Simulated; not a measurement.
# Ta8Al2C6, a composed functional: a self-consistent calculation at fixed positions

Program: an electronic-structure code (development build), plane waves with its own PAW datasets. The cell is a slab in vacuum. It was generated, and needn't be a real material.

## Input

Lengths are in Å, energies in eV and positions fractional. Keys for the starting density, mixing and convergence are left out.

```yaml
crystal:
  lattice:
    - [5.148709, 0.0, 0.0]
    - [0.421148, -24.481093, 0.0]
    - [0.0, 0.0, 17.41230874]
  atoms:
    - { symbol: Ta, position: [0.609253, 0.049874, 0.49662803] }
    - { symbol: Ta, position: [0.913144, 0.54175, 0.50382807] }
    - { symbol: Ta, position: [0.60084, 0.455018, 0.50650149] }
    - { symbol: Ta, position: [0.903692, 0.935627, 0.49275586] }
    - { symbol: Ta, position: [0.240449, 0.150907, 0.50806563] }
    - { symbol: Ta, position: [0.237866, 0.654001, 0.50892278] }
    - { symbol: Ta, position: [0.262607, 0.343726, 0.49097149] }
    - { symbol: Ta, position: [0.253049, 0.845878, 0.50966981] }
    - { symbol: Al, position: [0.594291, 0.251478, 0.49536609] }
    - { symbol: Al, position: [0.896652, 0.742564, 0.50469585] }
    - { symbol: C, position: [0.921786, 0.107403, 0.50561619] }
    - { symbol: C, position: [0.584883, 0.608648, 0.48816042] }
    - { symbol: C, position: [0.88857, 0.391236, 0.51183958] }
    - { symbol: C, position: [0.565484, 0.900693, 0.50351649] }
    - { symbol: C, position: [0.25322, 0.002831, 0.49904744] }
    - { symbol: C, position: [0.245395, 0.50441, 0.49010621] }
kpoints:
  mp_grid: { grid: [4, 1, 1], shift: [0.5, 0.0, 0.0] }
magnetization:
  spin_polarized: false
scf:
  occupations: { method: methfessel_paxton, width: 0.1067 }
  lower_state_search: "off"
hamiltonian:
  pseudopotentials: { kind: paw }
  xc: { exchange: pbe, correlation: pbe }
efield:
  axis: 3
  dipole_correction: true
basis:
  ecutwfc: 420
```

## Result

- Free energy: -81988.7879 eV per cell, -5124.2992 eV per atom (its zero depends on the PAW datasets)
- Energy extrapolated to zero smearing: -81988.7868 eV per cell
- Valence electrons: 134
- k-points at the start of the run: 2
- Spin: not polarised

Electrons near each atom are the smooth valence density's integral over a sphere (radii in Å: Ta 1.40, Al 1.40, C 1.06). The spheres may overlap, only waves up to 11 Å⁻¹ are summed, and the values aren't ionic charges.

| Atom | Electrons |
|---|---|
| Ta 1 | 10.91 |
| Ta 2 | 11.21 |
| Ta 3 | 11.05 |
| Ta 4 | 11.09 |
| Ta 5 | 10.99 |
| Ta 6 | 10.85 |
| Ta 7 | 10.72 |
| Ta 8 | 10.90 |
| Al 9 | 1.66 |
| Al 10 | 1.67 |
| C 11 | 3.64 |
| C 12 | 3.38 |
| C 13 | 3.42 |
| C 14 | 3.67 |
| C 15 | 3.29 |
| C 16 | 3.65 |

Long-wave Fourier components of the smooth valence density, as the integral over the cell of the density times exp(-iG·r), in electrons:

| h k l | d, Å | Re | Im |
|---|---|---|---|
| 0 1 0 | 24.481 | -0.38 | 0.76 |
| 0 0 1 | 17.412 | -131 | 1.32 |
| 0 1 1 | 14.189 | -0.43 | -1.04 |
| 0 1 -1 | 14.189 | 1.12 | -0.43 |
| 0 2 0 | 12.241 | 28.4 | 1.17 |
| 0 2 1 | 10.014 | -27.3 | -1.67 |
| 0 2 -1 | 10.014 | -28.6 | -0.57 |
| 0 0 2 | 8.706 | 121 | -2.46 |
| 0 1 2 | 8.203 | 1.17 | 1.25 |
| 0 1 -2 | 8.203 | -1.65 | 0.10 |
| 0 3 0 | 8.160 | -3.60 | 1.21 |
| 0 3 1 | 7.389 | 4.39 | -2.96 |
| 0 3 -1 | 7.389 | 2.70 | 0.61 |
| 0 2 2 | 7.095 | 25.4 | 2.04 |

This state isn't known to be the ground state.
